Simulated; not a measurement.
# F8B2Ho2, r2SCAN: a self-consistent calculation at fixed positions

Program: an electronic-structure code (development build), plane waves with its own PAW datasets. The cell is a known structure type with other elements put in, at an estimated volume. It was generated, and needn't be a real material.

## Input

Lengths are in Å, energies in eV and positions fractional. Keys for the starting density, mixing and convergence are left out.

```yaml
crystal:
  lattice:
    - [0.0, 4.976858, 0.0]
    - [4.976858, 0.0, 0.0]
    - [2.488429, 2.488429, -5.033715]
  atoms:
    - { symbol: F, position: [0.119, 0.3324, 0.914] }
    - { symbol: F, position: [0.8324, 0.967, 0.414] }
    - { symbol: F, position: [0.467, 0.7536, 0.914] }
    - { symbol: F, position: [0.2536, 0.619, 0.414] }
    - { symbol: F, position: [0.881, 0.6676, 0.086] }
    - { symbol: F, position: [0.1676, 0.033, 0.586] }
    - { symbol: F, position: [0.533, 0.2464, 0.086] }
    - { symbol: F, position: [0.7464, 0.381, 0.586] }
    - { symbol: B, position: [0.875, 0.625, 0.75] }
    - { symbol: B, position: [0.125, 0.375, 0.25] }
    - { symbol: Ho, position: [0.375, 0.125, 0.75] }
    - { symbol: Ho, position: [0.625, 0.875, 0.25] }
kpoints:
  mp_grid: { grid: [4, 4, 4], shift: [0.0, 0.0, 0.5] }
magnetization:
  spin_polarized: false
scf:
  occupations: { method: fermi_dirac, width: 0.0119 }
  lower_state_search: standard
hamiltonian:
  pseudopotentials: { kind: paw }
  xc: r2scan
basis:
  ecutwfc: 500
```

## Result

- Free energy: -29442.6831 eV per cell, -2453.5569 eV per atom (its zero depends on the PAW datasets)
- Energy extrapolated to zero smearing: -29442.6709 eV per cell
- Valence electrons: 104
- k-points at the start of the run: 32 (the crystal's symmetry wasn't imposed)
- Spin: not polarised

Electrons near each atom are the smooth valence density's integral over a sphere (radii in Å: F 0.96, B 1.15, Ho 1.40). The spheres may overlap, only waves up to 11 Å⁻¹ are summed, and the values aren't ionic charges.

| Atom | Electrons |
|---|---|
| F 1 | 6.85 |
| F 2 | 6.85 |
| F 3 | 6.85 |
| F 4 | 6.85 |
| F 5 | 6.86 |
| F 6 | 6.86 |
| F 7 | 6.86 |
| F 8 | 6.86 |
| B 9 | 2.03 |
| B 10 | 2.03 |
| Ho 11 | 20.39 |
| Ho 12 | 20.39 |

Long-wave Fourier components of the smooth valence density, as its integral over the cell times exp(-iG·r), in electrons:

| h k l | d, Å | Re | Im |
|---|---|---|---|
| 0 1 0 | 4.462 | 18.0 | 0.00 |
| 0 1 1 | 4.462 | 18.0 | 0.00 |
| 1 0 0 | 4.462 | -18.0 | 0.00 |
| 1 0 1 | 4.462 | 18.0 | 0.00 |
| 1 1 0 | 2.884 | -26.2 | 0.01 |
| 1 1 2 | 2.884 | 26.2 | 0.01 |
| 1 -1 1 | 2.884 | 26.2 | 0.01 |
| 1 -1 -1 | 2.884 | -26.2 | 0.01 |
| 0 1 2 | 2.782 | -27.5 | 0.00 |
| 0 1 -1 | 2.782 | -27.5 | 0.00 |
| 1 0 2 | 2.782 | 27.5 | 0.00 |
| 1 0 -1 | 2.782 | -27.5 | 0.00 |
| 0 0 2 | 2.517 | -6.97 | -0.05 |
| 0 2 1 | 2.488 | -3.57 | 0.00 |

This state isn't known to be the ground state.
